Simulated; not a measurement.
# Tl4Hf2S6, r2SCAN: a self-consistent calculation at fixed positions

Program: an electronic-structure code (development build), plane waves with its own PAW datasets. The cell is a known structure type with other elements put in, at an estimated volume. It was generated, and needn't be a real material.

## Input

Lengths are in Å, energies in eV and positions fractional. Keys for the starting density, mixing and convergence are left out.

```yaml
crystal:
  lattice:
    - [7.854491, 0.0, 0.0]
    - [0.0, 3.738454, 0.0]
    - [-1.323996, 0.0, 10.145696]
  atoms:
    - { symbol: Tl, position: [0.06445, 0.25, 0.65805] }
    - { symbol: Tl, position: [0.93555, 0.75, 0.34195] }
    - { symbol: Tl, position: [0.74973, 0.25, 0.00293] }
    - { symbol: Tl, position: [0.25027, 0.75, 0.99707] }
    - { symbol: Hf, position: [0.4096, 0.25, 0.33423] }
    - { symbol: Hf, position: [0.5904, 0.75, 0.66577] }
    - { symbol: S, position: [0.13036, 0.25, 0.19044] }
    - { symbol: S, position: [0.86964, 0.75, 0.80956] }
    - { symbol: S, position: [0.45271, 0.25, 0.78917] }
    - { symbol: S, position: [0.54729, 0.75, 0.21083] }
    - { symbol: S, position: [0.69076, 0.25, 0.51355] }
    - { symbol: S, position: [0.30924, 0.75, 0.48645] }
kpoints:
  mp_grid: { grid: [3, 5, 2], shift: [0.0, 0.5, 0.0] }
magnetization:
  spin_polarized: false
scf:
  occupations: { method: fermi_dirac, width: 0.1069 }
  lower_state_search: "off"
hamiltonian:
  pseudopotentials: { kind: paw }
  xc: r2scan
basis:
  ecutwfc: 500
```

## Result

- Free energy: -82749.3588 eV per cell, -6895.7799 eV per atom (its zero depends on the PAW datasets)
- Energy extrapolated to zero smearing: -82749.3586 eV per cell
- Valence electrons: 140
- k-points at the start of the run: 12
- Spin: not polarised

Electrons near each atom are the smooth valence density's integral over a sphere (radii in Å: Tl 1.40, Hf 1.40, S 1.32). The spheres may overlap, only waves up to 11 Å⁻¹ are summed, and the values aren't ionic charges.

| Atom | Electrons |
|---|---|
| Tl 1 | 11.18 |
| Tl 2 | 11.18 |
| Tl 3 | 11.19 |
| Tl 4 | 11.19 |
| Hf 5 | 23.84 |
| Hf 6 | 23.84 |
| S 7 | 5.37 |
| S 8 | 5.37 |
| S 9 | 5.39 |
| S 10 | 5.39 |
| S 11 | 5.44 |
| S 12 | 5.44 |

Long-wave Fourier components of the smooth valence density, as its integral over the cell times exp(-iG·r), in electrons:

| h k l | d, Å | Re | Im |
|---|---|---|---|
| 0 0 1 | 10.146 | -18.4 | 0.00 |
| 1 0 0 | 7.788 | -26.1 | 0.00 |
| 1 0 -1 | 6.605 | 31.5 | 0.00 |
| 1 0 1 | 5.825 | -6.07 | 0.00 |
| 0 0 2 | 5.073 | -15.3 | 0.00 |
| 1 0 -2 | 4.527 | -1.68 | 0.00 |
| 1 0 2 | 4.019 | 21.6 | 0.00 |
| 2 0 0 | 3.894 | 11.5 | 0.00 |
| 2 0 -1 | 3.804 | -55.9 | 0.00 |
| 0 1 1 | 3.508 | -18.7 | 0.00 |
| 0 1 -1 | 3.508 | 18.7 | 0.00 |
| 2 0 1 | 3.488 | 5.78 | 0.00 |
| 0 0 3 | 3.382 | 51.7 | 0.00 |
| 1 1 0 | 3.370 | -11.1 | 0.00 |

This state isn't known to be the ground state.
